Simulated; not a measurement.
# CeSi2Cr2CMgGaNi3, PBE: a self-consistent calculation at fixed positions

Program: an electronic-structure code (development build), plane waves with its own PAW datasets. The cell is a stack of two films. It was generated, and needn't be a real material.

## Input

Lengths are in Å, energies in eV and positions fractional. Keys for the starting density, mixing and convergence are left out.

```yaml
crystal:
  lattice:
    - [4.156996, 0.006236, -0.005657]
    - [0.006236, 4.133584, 0.0066]
    - [-0.0134, 0.015636, 9.827586]
  atoms:
    - { symbol: Ce, position: [0.123914, 0.464087, 0.350056] }
    - { symbol: Si, position: [0.624857, 0.970118, 0.477161] }
    - { symbol: Si, position: [0.587754, 0.949925, 0.224889] }
    - { symbol: Cr, position: [0.126405, 0.953465, 0.067623] }
    - { symbol: Cr, position: [0.6468, 0.450093, 0.053861] }
    - { symbol: C, position: [0.090966, 0.404144, 0.075512] }
    - { symbol: Mg, position: [0.51938, 0.544954, 0.659955] }
    - { symbol: Ga, position: [0.021592, 0.034788, 0.872235] }
    - { symbol: Ni, position: [0.018255, 0.004888, 0.670436] }
    - { symbol: Ni, position: [0.524666, 0.996311, 0.898951] }
    - { symbol: Ni, position: [0.057734, 0.493613, 0.90456] }
kpoints:
  mp_grid: { grid: [4, 4, 2], shift: [0.0, 0.5, 0.5] }
magnetization:
  spin_polarized: false
scf:
  occupations: { method: fermi_dirac }
  lower_state_search: "off"
hamiltonian:
  pseudopotentials: { kind: paw }
  xc: pbe
basis:
  ecutwfc: 420
```

## Result

- Free energy: -38075.3127 eV per cell, -3461.3921 eV per atom (its zero depends on the PAW datasets)
- Energy extrapolated to zero smearing: -38075.0922 eV per cell
- Valence electrons: 129
- k-points at the start of the run: 16
- Spin: not polarised

Electrons near each atom are the smooth valence density's integral over a sphere (radii in Å: Ce 1.40, Si 1.40, Cr 1.40, C 1.06, Mg 1.40, Ga 1.40, Ni 1.38). The spheres may overlap, only waves up to 11 Å⁻¹ are summed, and the values aren't ionic charges.

| Atom | Electrons |
|---|---|
| Ce 1 | 9.30 |
| Si 2 | 3.29 |
| Si 3 | 3.38 |
| Cr 4 | 14.35 |
| Cr 5 | 13.77 |
| C 6 | 4.19 |
| Mg 7 | 8.87 |
| Ga 8 | 14.41 |
| Ni 9 | 17.74 |
| Ni 10 | 18.13 |
| Ni 11 | 18.84 |

Long-wave Fourier components of the smooth valence density, as its integral over the cell times exp(-iG·r), in electrons:

| h k l | d, Å | Re | Im |
|---|---|---|---|
| 0 0 1 | 9.828 | 42.6 | 28.1 |
| 0 0 2 | 4.914 | 14.4 | 8.86 |
| 1 0 0 | 4.157 | 22.3 | -8.34 |
| 0 1 0 | 4.134 | 12.9 | -3.22 |
| 1 0 -1 | 3.832 | 5.24 | -11.0 |
| 1 0 1 | 3.825 | 4.78 | 6.96 |
| 0 1 1 | 3.815 | 2.46 | 13.9 |
| 0 1 -1 | 3.806 | 4.11 | -21.6 |
| 0 0 3 | 3.276 | 18.1 | 12.1 |
| 1 0 -2 | 3.178 | -9.08 | -1.94 |
| 1 0 2 | 3.169 | 1.16 | 4.70 |
| 0 1 2 | 3.168 | -2.53 | -1.88 |
| 0 1 -2 | 3.158 | -10.4 | -1.63 |
| 1 1 0 | 2.936 | 9.99 | -8.69 |

This state isn't known to be the ground state.
